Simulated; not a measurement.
# Se2Ho2, PBE +U: a self-consistent calculation at fixed positions

Program: an electronic-structure code (development build), plane waves with its own PAW datasets. The cell matches entry 1538304 of the Crystallography Open Database, at 1.005 times its volume per atom.

## Input

Lengths are in Å, energies in eV and positions fractional. Keys for the starting density, mixing and convergence are left out.

```yaml
crystal:
  lattice:
    - [2.83775823, 2.83775823, 5.67551646]
    - [5.67551646, 2.83775823, 2.83775823]
    - [2.83775823, 5.67551646, 2.83775823]
  atoms:
    - { symbol: Se, position: [0.25, 0.25, 0.25], spin: 0.0 }
    - { symbol: Se, position: [0.75, 0.75, 0.75], spin: 0.0 }
    - { symbol: Ho, position: [0.0, 0.0, 0.0], spin: 4.0 }
    - { symbol: Ho, position: [0.5, 0.5, 0.5], spin: -4.0 }
kpoints:
  mp_grid: { grid: [5, 5, 5], shift: [0.0, 0.0, 0.0] }
magnetization:
  spin_polarized: true
scf:
  occupations: { method: fermi_dirac }
hamiltonian:
  pseudopotentials: { kind: paw }
  xc: pbe
  hubbard:
    projectors: all-electron-ortho-atomic
    sites: [{ species: Ho, l: f, u_eff: 3.46 }]
basis:
  ecutwfc: 420
```

## Result

- Free energy: -33583.3827 eV per cell, -8395.8457 eV per atom (its zero depends on the PAW datasets)
- Energy extrapolated to zero smearing: -33583.3230 eV per cell
- Valence electrons: 74
- k-points at the start of the run: 63 (the crystal's symmetry wasn't imposed)
- Spin: collinear
- Total spin moment of the cell: about 0.0 μB

Electrons near each atom are the smooth valence density's integral over a sphere (radii in Å: Se 1.40, Ho 1.40). The spheres may overlap, only waves up to 11 Å⁻¹ are summed, and the values aren't ionic charges. The spin moments are the program's own, from other spheres that don't overlap.

| Atom | Electrons | Spin moment, μB |
|---|---|---|
| Se 1 | 15.22 | 0.00 |
| Se 2 | 15.22 | 0.00 |
| Ho 3 | 19.03 | 3.27 |
| Ho 4 | 19.03 | -3.27 |

Long-wave Fourier components of the smooth valence density, as its integral over the cell times exp(-iG·r), in electrons:

| h k l | d, Å | Re | Im |
|---|---|---|---|
| 1 0 1 | 3.277 | 5.70 | 0.00 |
| 1 1 0 | 3.277 | 5.70 | 0.00 |
| 0 1 1 | 3.277 | 5.70 | 0.00 |
| 2 2 2 | 3.277 | 5.70 | 0.00 |
| 1 2 1 | 2.838 | 47.3 | 0.00 |
| 2 1 1 | 2.838 | 47.3 | 0.00 |
| 1 1 2 | 2.838 | 47.3 | 0.00 |
| 0 1 -1 | 2.007 | 34.5 | 0.00 |
| 1 -1 0 | 2.007 | 34.5 | 0.00 |
| 3 2 3 | 2.007 | 34.5 | 0.00 |
| 1 0 -1 | 2.007 | 34.5 | 0.00 |
| 2 3 3 | 2.007 | 34.5 | 0.00 |
| 3 3 2 | 2.007 | 34.5 | 0.00 |
| 1 3 2 | 1.711 | 2.21 | 0.00 |

This state isn't known to be the ground state. An open f shell has many self-consistent states, and a run often ends in a higher one.
